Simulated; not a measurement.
# Sb3CuHf2, PBE: a self-consistent calculation at fixed positions

Program: an electronic-structure code (development build), plane waves with its own PAW datasets. The cell matches entry 1526691 of the Crystallography Open Database, at 1.010 times its volume per atom.

## Input

Lengths are in Å, energies in eV and positions fractional. Keys for the starting density, mixing and convergence are left out.

```yaml
crystal:
  lattice:
    - [3.934994, 0.0, 0.0]
    - [0.0, 3.934994, 0.0]
    - [0.0, 0.0, 8.624055]
  atoms:
    - { symbol: Sb, position: [0.5, 0.5, 0.0] }
    - { symbol: Cu, position: [0.0, 0.0, 0.0] }
    - { symbol: Hf, position: [0.0, 0.5, 0.734] }
    - { symbol: Hf, position: [0.5, 0.0, 0.266] }
    - { symbol: Sb, position: [0.0, 0.5, 0.382] }
    - { symbol: Sb, position: [0.5, 0.0, 0.618] }
kpoints:
  mp_grid: { grid: [5, 5, 2], shift: [0.5, 0.5, 0.0] }
magnetization:
  spin_polarized: false
scf:
  occupations: { method: fermi_dirac }
  lower_state_search: "off"
hamiltonian:
  pseudopotentials: { kind: paw }
  xc: pbe
basis:
  ecutwfc: 420
```

## Result

- Free energy: -57523.4633 eV per cell, -9587.2439 eV per atom (its zero depends on the PAW datasets)
- Energy extrapolated to zero smearing: -57523.4042 eV per cell
- Valence electrons: 116
- k-points at the start of the run: 12
- Spin: not polarised

Electrons near each atom are the smooth valence density's integral over a sphere (radii in Å: Sb 1.40, Cu 1.40, Hf 1.40). The spheres may overlap, only waves up to 11 Å⁻¹ are summed, and the values aren't ionic charges.

| Atom | Electrons |
|---|---|
| Sb 1 | 13.20 |
| Cu 2 | 18.47 |
| Hf 3 | 23.92 |
| Hf 4 | 23.92 |
| Sb 5 | 13.24 |
| Sb 6 | 13.24 |

Long-wave Fourier components of the smooth valence density, as its integral over the cell times exp(-iG·r), in electrons:

| h k l | d, Å | Re | Im |
|---|---|---|---|
| 0 0 1 | 8.624 | 6.78 | 0.00 |
| 0 0 2 | 4.312 | -11.2 | 0.00 |
| 0 1 0 | 3.935 | 5.33 | 0.00 |
| 1 0 0 | 3.935 | 5.33 | 0.00 |
| 0 1 1 | 3.580 | 5.48 | -24.5 |
| 0 1 -1 | 3.580 | 5.48 | 24.5 |
| 1 0 1 | 3.580 | 5.48 | 24.5 |
| 1 0 -1 | 3.580 | 5.48 | -24.5 |
| 0 1 2 | 2.907 | 5.72 | -10.4 |
| 0 1 -2 | 2.907 | 5.72 | 10.4 |
| 1 0 2 | 2.907 | 5.72 | 10.4 |
| 1 0 -2 | 2.907 | 5.72 | -10.4 |
| 0 0 3 | 2.875 | 43.3 | 0.00 |
| 1 1 0 | 2.783 | -27.1 | 0.00 |

This state isn't known to be the ground state.
